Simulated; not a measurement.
# Pb4Ni4Lu4, r2SCAN +U: a self-consistent calculation at fixed positions

Program: an electronic-structure code (development build), plane waves with its own PAW datasets. The cell is a known structure type with other elements put in, at an estimated volume. It was generated, and needn't be a real material.

## Input

Lengths are in Å, energies in eV and positions fractional. Keys for the starting density, mixing and convergence are left out.

```yaml
crystal:
  lattice:
    - [7.155975, 0.0, 0.0]
    - [0.0, 4.461076, 0.0]
    - [0.0, 0.0, 7.697562]
  atoms:
    - { symbol: Pb, position: [0.301, 0.25, 0.41] }
    - { symbol: Pb, position: [0.199, 0.75, 0.91] }
    - { symbol: Pb, position: [0.801, 0.25, 0.09] }
    - { symbol: Pb, position: [0.699, 0.75, 0.59] }
    - { symbol: Ni, position: [0.199, 0.25, 0.09] }
    - { symbol: Ni, position: [0.301, 0.75, 0.59] }
    - { symbol: Ni, position: [0.699, 0.25, 0.41] }
    - { symbol: Ni, position: [0.801, 0.75, 0.91] }
    - { symbol: Lu, position: [0.0, 0.25, 0.7] }
    - { symbol: Lu, position: [0.5, 0.75, 0.2] }
    - { symbol: Lu, position: [0.5, 0.25, 0.8] }
    - { symbol: Lu, position: [0.0, 0.75, 0.3] }
kpoints:
  mp_grid: { grid: [3, 4, 3], shift: [0.5, 0.0, 0.0] }
magnetization:
  spin_polarized: false
scf:
  occupations: { method: fermi_dirac, width: 0.0561 }
  lower_state_search: "off"
hamiltonian:
  pseudopotentials: { kind: paw }
  xc: r2scan
  hubbard:
    projectors: all-electron-ortho-atomic
    sites: [{ species: Ni, l: d, u_eff: 6.82 }]
basis:
  ecutwfc: 500
```

## Result

- Free energy: -130032.7855 eV per cell, -10836.0655 eV per atom (its zero depends on the PAW datasets)
- Energy extrapolated to zero smearing: -130032.7550 eV per cell
- Valence electrons: 228
- k-points at the start of the run: 12
- Spin: not polarised

Electrons near each atom are the smooth valence density's integral over a sphere (radii in Å: Pb 1.40, Ni 1.38, Lu 1.40). The spheres may overlap, only waves up to 11 Å⁻¹ are summed, and the values aren't ionic charges.

| Atom | Electrons |
|---|---|
| Pb 1 | 12.34 |
| Pb 2 | 12.34 |
| Pb 3 | 12.34 |
| Pb 4 | 12.34 |
| Ni 5 | 17.80 |
| Ni 6 | 17.80 |
| Ni 7 | 17.80 |
| Ni 8 | 17.80 |
| Lu 9 | 22.78 |
| Lu 10 | 22.78 |
| Lu 11 | 22.78 |
| Lu 12 | 22.78 |

Eigenvalues of the Hubbard occupation matrices (for one spin):

- Ni 5 3d: 0.88 0.91 0.91 0.94 0.95
- Ni 6 3d: 0.88 0.91 0.91 0.94 0.95
- Ni 7 3d: 0.88 0.91 0.91 0.94 0.95
- Ni 8 3d: 0.88 0.91 0.91 0.94 0.95

Long-wave Fourier components of the smooth valence density, as its integral over the cell times exp(-iG·r), in electrons:

| h k l | d, Å | Re | Im |
|---|---|---|---|
| 1 0 1 | 5.241 | 2.70 | 0.00 |
| 1 0 -1 | 5.241 | 2.70 | 0.00 |
| 0 1 1 | 3.860 | 21.0 | 0.00 |
| 0 1 -1 | 3.860 | -21.0 | 0.00 |
| 0 0 2 | 3.849 | -20.8 | 0.00 |
| 2 0 0 | 3.578 | -1.05 | 0.00 |
| 1 1 1 | 3.397 | -19.5 | 0.00 |
| 1 1 -1 | 3.397 | -19.5 | 0.00 |
| 1 -1 1 | 3.397 | 19.5 | 0.00 |
| 1 -1 -1 | 3.397 | 19.5 | 0.00 |
| 1 0 2 | 3.390 | -21.0 | 0.00 |
| 1 0 -2 | 3.390 | 21.0 | 0.00 |
| 2 0 1 | 3.245 | -7.82 | 0.00 |
| 2 0 -1 | 3.245 | 7.82 | 0.00 |

This state isn't known to be the ground state.
